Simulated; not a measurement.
# Sr2Ag4Tl3Rh, PBE: a self-consistent calculation at fixed positions

Program: an electronic-structure code (development build), plane waves with its own PAW datasets. The cell is a crystal's, with a point defect. It was generated, and needn't be a real material.

## Input

Lengths are in Å, energies in eV and positions fractional. Keys for the starting density, mixing and convergence are left out.

```yaml
crystal:
  lattice:
    - [6.799236, 3.966035, 0.009441]
    - [-2.268217, 3.969162, -0.025235]
    - [2.294309, 3.935824, 7.548401]
  atoms:
    - { symbol: Sr, position: [0.016314, 0.005963, 0.999949] }
    - { symbol: Sr, position: [0.496014, 0.494236, 0.993243] }
    - { symbol: Ag, position: [0.344332, 0.70014, 0.633031] }
    - { symbol: Ag, position: [0.830461, 0.179636, 0.653373] }
    - { symbol: Ag, position: [0.135226, 0.788722, 0.380547] }
    - { symbol: Ag, position: [0.64452, 0.333098, 0.364381] }
    - { symbol: Tl, position: [0.021712, 0.37301, 0.248956] }
    - { symbol: Tl, position: [0.545441, 0.889967, 0.248891] }
    - { symbol: Rh, position: [0.461131, 0.148557, 0.73882] }
    - { symbol: Tl, position: [0.956777, 0.588297, 0.758817] }
kpoints:
  mp_grid: { grid: [3, 4, 3], shift: [0.0, 0.0, 0.5] }
magnetization:
  spin_polarized: false
scf:
  occupations: { method: fermi_dirac }
  lower_state_search: "off"
hamiltonian:
  pseudopotentials: { kind: paw }
  xc: pbe
basis:
  ecutwfc: 420
```

## Result

- Free energy: -78184.3023 eV per cell, -7818.4302 eV per atom (its zero depends on the PAW datasets)
- Energy extrapolated to zero smearing: -78184.2144 eV per cell
- Valence electrons: 152
- k-points at the start of the run: 19
- Spin: not polarised

Electrons near each atom are the smooth valence density's integral over a sphere (radii in Å: Sr 1.40, Ag 1.40, Tl 1.40, Rh 1.40). The spheres may overlap, only waves up to 11 Å⁻¹ are summed, and the values aren't ionic charges.

| Atom | Electrons |
|---|---|
| Sr 1 | 8.07 |
| Sr 2 | 8.03 |
| Ag 3 | 18.02 |
| Ag 4 | 18.05 |
| Ag 5 | 18.01 |
| Ag 6 | 18.09 |
| Tl 7 | 11.41 |
| Tl 8 | 11.39 |
| Rh 9 | 16.06 |
| Tl 10 | 11.42 |

Long-wave Fourier components of the smooth valence density, as its integral over the cell times exp(-iG·r), in electrons:

| h k l | d, Å | Re | Im |
|---|---|---|---|
| 0 0 1 | 7.556 | -29.8 | 6.82 |
| 1 0 1 | 6.988 | 3.99 | -4.03 |
| 1 0 0 | 6.974 | -4.38 | 1.31 |
| 0 1 0 | 4.389 | -1.35 | -4.87 |
| 0 1 1 | 4.362 | 6.75 | 0.81 |
| 1 0 2 | 4.248 | 2.75 | -2.66 |
| 1 0 -1 | 4.238 | -0.13 | 5.68 |
| 1 1 1 | 3.968 | -34.8 | -4.50 |
| 1 -1 0 | 3.938 | -40.8 | -6.75 |
| 2 0 1 | 3.936 | -35.4 | -0.56 |
| 0 0 2 | 3.778 | -33.8 | 0.23 |
| 1 1 0 | 3.525 | 33.6 | 5.02 |
| 1 -1 1 | 3.507 | 25.3 | -1.05 |
| 1 1 2 | 3.501 | 21.5 | -0.52 |

This state isn't known to be the ground state.
